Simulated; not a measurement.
# Al4Hg2Se8, PBE: a self-consistent calculation at fixed positions

Program: an electronic-structure code (development build), plane waves with its own PAW datasets. The cell is a slab in vacuum. It was generated, and needn't be a real material.

## Input

Lengths are in Å, energies in eV and positions fractional. Keys for the starting density, mixing and convergence are left out.

```yaml
crystal:
  lattice:
    - [6.724771, 0.0, 0.0]
    - [-2.247189, -6.433028, 0.0]
    - [0.0, 0.0, 18.921892]
  atoms:
    - { symbol: Al, position: [0.109595, 0.625812, 0.162563] }
    - { symbol: Al, position: [0.606347, 0.105371, 0.384768] }
    - { symbol: Hg, position: [0.130337, 0.113189, 0.044548] }
    - { symbol: Hg, position: [0.610598, 0.627527, 0.267058] }
    - { symbol: Se, position: [0.263816, 0.505196, 0.053853] }
    - { symbol: Se, position: [0.757067, 0.019128, 0.269568] }
    - { symbol: Se, position: [0.772957, 0.475447, 0.152177] }
    - { symbol: Se, position: [0.236351, 0.953011, 0.3719] }
    - { symbol: Se, position: [0.705884, 0.984354, 0.060586] }
    - { symbol: Se, position: [0.1953, 0.465663, 0.265959] }
    - { symbol: Se, position: [0.267356, 0.000559, 0.170925] }
    - { symbol: Se, position: [0.74796, 0.481905, 0.383978] }
    - { symbol: Al, position: [0.611585, 0.601726, 0.048454] }
    - { symbol: Al, position: [0.105191, 0.0909, 0.285231] }
kpoints:
  mp_grid: { grid: [3, 3, 1], shift: [0.5, 0.5, 0.0] }
magnetization:
  spin_polarized: false
scf:
  occupations: { method: fermi_dirac }
  lower_state_search: "off"
hamiltonian:
  pseudopotentials: { kind: paw }
  xc: pbe
basis:
  ecutwfc: 420
```

## Result

- Free energy: -73533.1125 eV per cell, -5252.3652 eV per atom (its zero depends on the PAW datasets)
- Energy extrapolated to zero smearing: -73533.0816 eV per cell
- Valence electrons: 180
- k-points at the start of the run: 5
- Spin: not polarised

Electrons near each atom are the smooth valence density's integral over a sphere (radii in Å: Al 1.40, Hg 1.40, Se 1.40). The spheres may overlap, only waves up to 11 Å⁻¹ are summed, and the values aren't ionic charges.

| Atom | Electrons |
|---|---|
| Al 1 | 2.40 |
| Al 2 | 1.94 |
| Hg 3 | 18.53 |
| Hg 4 | 18.60 |
| Se 5 | 15.19 |
| Se 6 | 15.14 |
| Se 7 | 15.15 |
| Se 8 | 15.15 |
| Se 9 | 14.85 |
| Se 10 | 15.10 |
| Se 11 | 15.01 |
| Se 12 | 14.91 |
| Al 13 | 2.10 |
| Al 14 | 2.43 |

Long-wave Fourier components of the smooth valence density, as its integral over the cell times exp(-iG·r), in electrons:

| h k l | d, Å | Re | Im |
|---|---|---|---|
| 0 0 1 | 18.922 | 38.2 | -124 |
| 0 0 2 | 9.461 | -22.7 | -16.2 |
| 0 1 0 | 6.433 | 1.06 | -1.15 |
| 1 0 0 | 6.349 | 0.51 | -1.38 |
| 0 0 3 | 6.307 | 32.9 | -20.6 |
| 0 1 1 | 6.091 | 15.1 | -4.70 |
| 0 1 -1 | 6.091 | 4.99 | -15.6 |
| 1 0 1 | 6.019 | 13.4 | -9.77 |
| 1 0 -1 | 6.019 | 1.36 | -18.0 |
| 1 -1 0 | 5.519 | 19.4 | 0.20 |
| 0 1 2 | 5.320 | 6.98 | -19.0 |
| 0 1 -2 | 5.320 | 22.4 | -8.75 |
| 1 -1 1 | 5.299 | 10.4 | 16.8 |
| 1 -1 -1 | 5.299 | 18.5 | 36.5 |

This state isn't known to be the ground state.
